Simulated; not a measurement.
# CRh2B2Ce, r2SCAN: a self-consistent calculation at fixed positions

Program: an electronic-structure code (development build), plane waves with its own PAW datasets. The cell is strained, with displaced atoms. It was generated, and needn't be a real material.

## Input

Lengths are in Å, energies in eV and positions fractional. Keys for the starting density, mixing and convergence are left out.

```yaml
crystal:
  lattice:
    - [0.008961, 3.876102, 0.000758]
    - [3.913493, 0.008961, 0.004728]
    - [1.954967, 1.941528, -5.16026]
  atoms:
    - { symbol: C, position: [0.982814, 0.990916, 0.009486] }
    - { symbol: Rh, position: [0.742268, 0.213642, 0.482781] }
    - { symbol: Rh, position: [0.250367, 0.729607, 0.50153] }
    - { symbol: B, position: [0.206692, 0.116505, 0.70208] }
    - { symbol: B, position: [0.833979, 0.902431, 0.243232] }
    - { symbol: Ce, position: [0.545887, 0.514871, 0.000598] }
kpoints:
  mp_grid: { grid: [5, 5, 4], shift: [0.0, 0.5, 0.0] }
magnetization:
  spin_polarized: false
scf:
  occupations: { method: fermi_dirac }
  lower_state_search: standard
hamiltonian:
  pseudopotentials: { kind: paw }
  xc: r2scan
basis:
  ecutwfc: 500
```

## Result

- Free energy: -19986.6822 eV per cell, -3331.1137 eV per atom (its zero depends on the PAW datasets)
- Energy extrapolated to zero smearing: -19986.5944 eV per cell
- Valence electrons: 56
- k-points at the start of the run: 51
- Spin: not polarised

Electrons near each atom are the smooth valence density's integral over a sphere (radii in Å: C 1.06, Rh 1.40, B 1.15, Ce 1.40). The spheres may overlap, only waves up to 11 Å⁻¹ are summed, and the values aren't ionic charges.

| Atom | Electrons |
|---|---|
| C 1 | 4.49 |
| Rh 2 | 16.63 |
| Rh 3 | 16.52 |
| B 4 | 3.23 |
| B 5 | 4.01 |
| Ce 6 | 9.30 |

Long-wave Fourier components of the smooth valence density, as its integral over the cell times exp(-iG·r), in electrons:

| h k l | d, Å | Re | Im |
|---|---|---|---|
| 0 0 1 | 5.163 | -17.7 | -1.78 |
| 0 1 0 | 3.662 | 0.91 | 0.84 |
| 0 1 1 | 3.656 | -3.93 | 0.13 |
| 1 0 0 | 3.629 | -2.18 | 1.92 |
| 1 0 1 | 3.628 | 2.34 | 2.17 |
| 1 1 1 | 2.760 | -10.8 | -6.22 |
| 1 -1 0 | 2.748 | -11.4 | 2.31 |
| 0 1 -1 | 2.588 | -2.55 | 1.02 |
| 0 0 2 | 2.582 | 21.8 | 0.71 |
| 0 1 2 | 2.582 | -0.04 | 0.41 |
| 1 0 -1 | 2.574 | -3.65 | 2.00 |
| 1 0 2 | 2.573 | -4.93 | 0.25 |
| 1 1 0 | 2.436 | 21.1 | 2.95 |
| 1 1 2 | 2.432 | 20.9 | 3.95 |

This state isn't known to be the ground state.
